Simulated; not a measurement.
# Ba2Hg, HSE06 with spin-orbit coupling: a self-consistent calculation at fixed positions

Program: an electronic-structure code (development build), plane waves with its own PAW datasets. The cell is strained, with displaced atoms. It was generated, and needn't be a real material.

## Input

Lengths are in Å, energies in eV and positions fractional. Keys for the starting density, mixing and convergence are left out.

```yaml
crystal:
  lattice:
    - [-0.02919, 4.089067, 0.127015]
    - [4.424123, -0.02919, -0.019435]
    - [2.232612, 1.800253, -7.296441]
  atoms:
    - { symbol: Ba, position: [0.385472, 0.330144, 0.271934] }
    - { symbol: Ba, position: [0.641431, 0.619209, 0.75601] }
    - { symbol: Hg, position: [0.02765, 0.017433, 0.005617] }
kpoints:
  mp_grid: { grid: [3, 3, 1], shift: [0, 0, 0] }
magnetization:
  noncollinear: true
  spin_orbit: true
scf:
  occupations: { method: fermi_dirac }
hamiltonian:
  pseudopotentials: { kind: paw_fr }
  xc: hse06
basis:
  ecutwfc: 420
```

## Result

The hybrid ran on the mesh above. Its free energy and density were then corrected to a 5×4×3 mesh, by adding the change that a PBE run showed between the two meshes.

- Free energy: -25738.6233 eV per cell, -8579.5411 eV per atom (its zero depends on the PAW datasets)
- Valence electrons: 40
- k-points at the start of the run: 5
- Spin: spinor wavefunctions, with every site's spin moment under 0.01 μB

Electrons near each atom are the smooth valence density's integral over a sphere (radii in Å: Ba 1.40, Hg 1.40). The spheres may overlap, only waves up to 11 Å⁻¹ are summed, and the values aren't ionic charges.

| Atom | Electrons |
|---|---|
| Ba 1 | 7.34 |
| Ba 2 | 7.34 |
| Hg 3 | 18.61 |

Long-wave Fourier components of the smooth valence density, as its integral over the cell times exp(-iG·r), in electrons:

| h k l | d, Å | Re | Im |
|---|---|---|---|
| 0 0 1 | 7.339 | 17.7 | -0.58 |
| 0 1 1 | 4.245 | 7.27 | -2.86 |
| 0 1 0 | 4.226 | 8.91 | -2.78 |
| 1 0 0 | 3.998 | 7.97 | -2.03 |
| 1 0 1 | 3.872 | 8.02 | -1.96 |
| 0 0 2 | 3.670 | 5.39 | 0.58 |
| 0 1 2 | 3.295 | 18.6 | -2.51 |
| 0 1 -1 | 3.268 | 19.5 | 0.54 |
| 1 0 -1 | 3.235 | 18.9 | -1.81 |
| 1 0 2 | 3.043 | 17.4 | -4.43 |
| 1 -1 0 | 3.020 | 19.2 | -2.46 |
| 1 1 1 | 2.981 | 18.5 | -3.99 |
| 1 -1 -1 | 2.845 | 12.1 | -0.38 |
| 1 1 0 | 2.800 | 10.3 | -3.35 |

This state isn't known to be the ground state.
